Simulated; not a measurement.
# RhMn3Ti, LDA: a self-consistent calculation at fixed positions

Program: an electronic-structure code (development build), plane waves with its own PAW datasets. The cell is disordered. It was generated, and needn't be a real material.

## Input

Lengths are in Å, energies in eV and positions fractional. Keys for the starting density, mixing and convergence are left out.

```yaml
crystal:
  lattice:
    - [4.532008, -0.429661, 0.303432]
    - [-0.657062, 4.077138, 0.488621]
    - [0.269987, 0.334336, 3.871939]
  atoms:
    - { symbol: Rh, position: [0.406112, 0.681363, 0.813692] }
    - { symbol: Mn, position: [0.108608, 0.658056, 0.354117] }
    - { symbol: Mn, position: [0.666148, 0.936952, 0.225563] }
    - { symbol: Mn, position: [0.634584, 0.282765, 0.634177] }
    - { symbol: Ti, position: [0.081979, 0.081446, 0.71074] }
kpoints:
  mp_grid: { grid: [4, 5, 5], shift: [0.0, 0.5, 0.0] }
magnetization:
  spin_polarized: false
scf:
  occupations: { method: fermi_dirac }
  lower_state_search: "off"
hamiltonian:
  pseudopotentials: { kind: paw }
  xc: lda
basis:
  ecutwfc: 420
```

## Result

- Free energy: -20249.7679 eV per cell, -4049.9536 eV per atom (its zero depends on the PAW datasets)
- Energy extrapolated to zero smearing: -20249.6203 eV per cell
- Valence electrons: 74
- k-points at the start of the run: 51
- Spin: not polarised

Electrons near each atom are the smooth valence density's integral over a sphere (radii in Å: Rh 1.40, Mn 1.40, Ti 1.40). The spheres may overlap, only waves up to 11 Å⁻¹ are summed, and the values aren't ionic charges.

| Atom | Electrons |
|---|---|
| Rh 1 | 16.87 |
| Mn 2 | 15.08 |
| Mn 3 | 15.02 |
| Mn 4 | 15.18 |
| Ti 5 | 11.38 |

Long-wave Fourier components of the smooth valence density, as its integral over the cell times exp(-iG·r), in electrons:

| h k l | d, Å | Re | Im |
|---|---|---|---|
| 1 0 0 | 4.354 | -7.95 | 0.20 |
| 0 1 0 | 3.928 | 4.37 | 10.2 |
| 0 0 1 | 3.761 | -10.4 | 7.67 |
| 1 -1 0 | 3.417 | -12.7 | 10.3 |
| 1 0 1 | 3.142 | 0.75 | -9.91 |
| 0 1 1 | 3.094 | 16.3 | 2.33 |
| 1 0 -1 | 2.621 | -11.4 | 6.48 |
| 1 -1 -1 | 2.604 | 2.80 | 2.84 |
| 1 1 0 | 2.587 | 12.9 | 9.37 |
| 1 -1 1 | 2.460 | 10.7 | 19.7 |
| 0 1 -1 | 2.451 | -8.82 | 9.47 |
| 1 1 1 | 2.447 | 13.6 | 13.9 |
| 2 0 0 | 2.177 | 2.28 | -20.6 |
| 2 -1 0 | 2.172 | 3.79 | -9.42 |

This state isn't known to be the ground state.
